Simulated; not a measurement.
# Ni2F4, r2SCAN +U: a self-consistent calculation at fixed positions

Program: an electronic-structure code (development build), plane waves with its own PAW datasets. The cell matches entry 2100985 of the Crystallography Open Database, at 0.977 times its volume per atom.

## Input

Lengths are in Å, energies in eV and positions fractional. Keys for the starting density, mixing and convergence are left out.

```yaml
crystal:
  lattice:
    - [4.61334787, 0.0, 0.0]
    - [0.0, 4.61334787, 0.0]
    - [0.0, 0.0, 3.0594919]
  atoms:
    - { symbol: Ni, position: [0.0, 0.0, 0.0], spin: 2.0 }
    - { symbol: Ni, position: [0.5, 0.5, 0.5], spin: -2.0 }
    - { symbol: F, position: [0.30356, 0.30356, 0.0], spin: 0.0 }
    - { symbol: F, position: [0.19644, 0.80356, 0.5], spin: 0.0 }
    - { symbol: F, position: [0.69644, 0.69644, 0.0], spin: 0.0 }
    - { symbol: F, position: [0.80356, 0.19644, 0.5], spin: 0.0 }
kpoints:
  mp_grid: { grid: [4, 4, 6], shift: [0.5, 0.5, 0.0] }
magnetization:
  spin_polarized: true
scf:
  occupations: { method: fermi_dirac }
hamiltonian:
  pseudopotentials: { kind: paw }
  xc: r2scan
  hubbard:
    projectors: all-electron-ortho-atomic
    sites: [{ species: Ni, l: d, u_eff: 5.69 }]
basis:
  ecutwfc: 500
```

## Result

- Free energy: -14930.4180 eV per cell, -2488.4030 eV per atom (its zero depends on the PAW datasets)
- Energy extrapolated to zero smearing: -14930.4180 eV per cell
- Valence electrons: 64
- k-points at the start of the run: 24
- Spin: collinear
- Total spin moment of the cell: about 0.0 μB

Electrons near each atom are the smooth valence density's integral over a sphere (radii in Å: Ni 1.38, F 0.96). The spheres may overlap, only waves up to 11 Å⁻¹ are summed, and the values aren't ionic charges. The spin moments are the program's own, from other spheres that don't overlap.

| Atom | Electrons | Spin moment, μB |
|---|---|---|
| Ni 1 | 17.62 | 1.78 |
| Ni 2 | 17.62 | -1.78 |
| F 3 | 6.79 | -0.02 |
| F 4 | 6.79 | 0.02 |
| F 5 | 6.79 | -0.02 |
| F 6 | 6.79 | 0.02 |

Long-wave Fourier components of the smooth valence density, as its integral over the cell times exp(-iG·r), in electrons:

| h k l | d, Å | Re | Im |
|---|---|---|---|
| 1 1 0 | 3.262 | 30.1 | 0.00 |
| 1 -1 0 | 3.262 | 30.1 | 0.00 |
| 0 1 1 | 2.550 | 18.1 | 0.00 |
| 0 1 -1 | 2.550 | 18.1 | 0.00 |
| 1 0 1 | 2.550 | 18.1 | 0.00 |
| 1 0 -1 | 2.550 | 18.1 | 0.00 |
| 0 2 0 | 2.307 | 8.93 | 0.00 |
| 2 0 0 | 2.307 | 8.93 | 0.00 |
| 1 1 1 | 2.232 | -15.9 | 0.00 |
| 1 1 -1 | 2.232 | -15.9 | 0.00 |
| 1 -1 1 | 2.232 | 15.9 | 0.00 |
| 1 -1 -1 | 2.232 | 15.9 | 0.00 |
| 1 2 0 | 2.063 | 9.76 | 0.00 |
| 1 -2 0 | 2.063 | -9.76 | 0.00 |

This state isn't known to be the ground state.
